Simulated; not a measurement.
# Cu2O4V2, a composed functional: a self-consistent calculation at fixed positions

Program: an electronic-structure code (development build), plane waves with its own PAW datasets. The cell is a known structure type with other elements put in, at an estimated volume. It was generated, and needn't be a real material.

## Input

Lengths are in Å, energies in eV and positions fractional. Keys for the starting density, mixing and convergence are left out.

```yaml
crystal:
  lattice:
    - [1.4632927, 2.53449506, 0.0]
    - [-1.4632927, 2.53449506, 0.0]
    - [0.0, 0.0, 11.12014975]
  atoms:
    - { symbol: Cu, position: [0.3333, 0.3334, 0.25] }
    - { symbol: Cu, position: [0.6666, 0.6667, 0.75] }
    - { symbol: O, position: [0.3333, 0.3334, 0.0882] }
    - { symbol: O, position: [0.6666, 0.6667, 0.5882] }
    - { symbol: O, position: [0.3333, 0.3334, 0.4118] }
    - { symbol: O, position: [0.6667, 0.6667, 0.9118] }
    - { symbol: V, position: [0.0, 0.0, 0.0] }
    - { symbol: V, position: [0.0, 0.0, 0.5] }
kpoints:
  mp_grid: { grid: [7, 7, 2], shift: [0.0, 0.0, 0.0] }
magnetization:
  spin_polarized: false
scf:
  occupations: { method: methfessel_paxton, width: 0.042 }
  lower_state_search: "off"
hamiltonian:
  pseudopotentials: { kind: paw }
  xc: { exchange: r2scan, correlation: pbe }
basis:
  ecutwfc: 500
```

## Result

- Free energy: -21372.0345 eV per cell, -2671.5043 eV per atom (its zero depends on the PAW datasets)
- Energy extrapolated to zero smearing: -21372.0348 eV per cell
- Valence electrons: 88
- k-points at the start of the run: 50
- Spin: not polarised

Electrons near each atom are the smooth valence density's integral over a sphere (radii in Å: Cu 1.40, O 0.95, V 1.40). The spheres may overlap, only waves up to 11 Å⁻¹ are summed, and the values aren't ionic charges.

| Atom | Electrons |
|---|---|
| Cu 1 | 19.22 |
| Cu 2 | 19.22 |
| O 3 | 5.89 |
| O 4 | 5.89 |
| O 5 | 5.89 |
| O 6 | 5.89 |
| V 7 | 13.38 |
| V 8 | 13.38 |

Long-wave Fourier components of the smooth valence density, as its integral over the cell times exp(-iG·r), in electrons:

| h k l | d, Å | Re | Im |
|---|---|---|---|
| 0 0 2 | 5.560 | -2.74 | 0.00 |
| 0 0 4 | 2.780 | 33.6 | 0.00 |
| 0 1 0 | 2.534 | -6.77 | 0.01 |
| 1 0 0 | 2.534 | -6.77 | -0.01 |
| 1 1 0 | 2.534 | -6.76 | 0.00 |
| 0 1 1 | 2.471 | -29.8 | 0.01 |
| 0 1 -1 | 2.471 | 29.8 | -0.01 |
| 1 0 1 | 2.471 | -29.8 | -0.01 |
| 1 0 -1 | 2.471 | 29.8 | 0.01 |
| 1 1 1 | 2.471 | 29.8 | 0.00 |
| 1 1 -1 | 2.471 | -29.8 | 0.00 |
| 0 1 2 | 2.306 | 22.7 | 0.00 |
| 0 1 -2 | 2.306 | 22.7 | 0.00 |
| 1 0 2 | 2.306 | 22.7 | 0.01 |

This state isn't known to be the ground state.
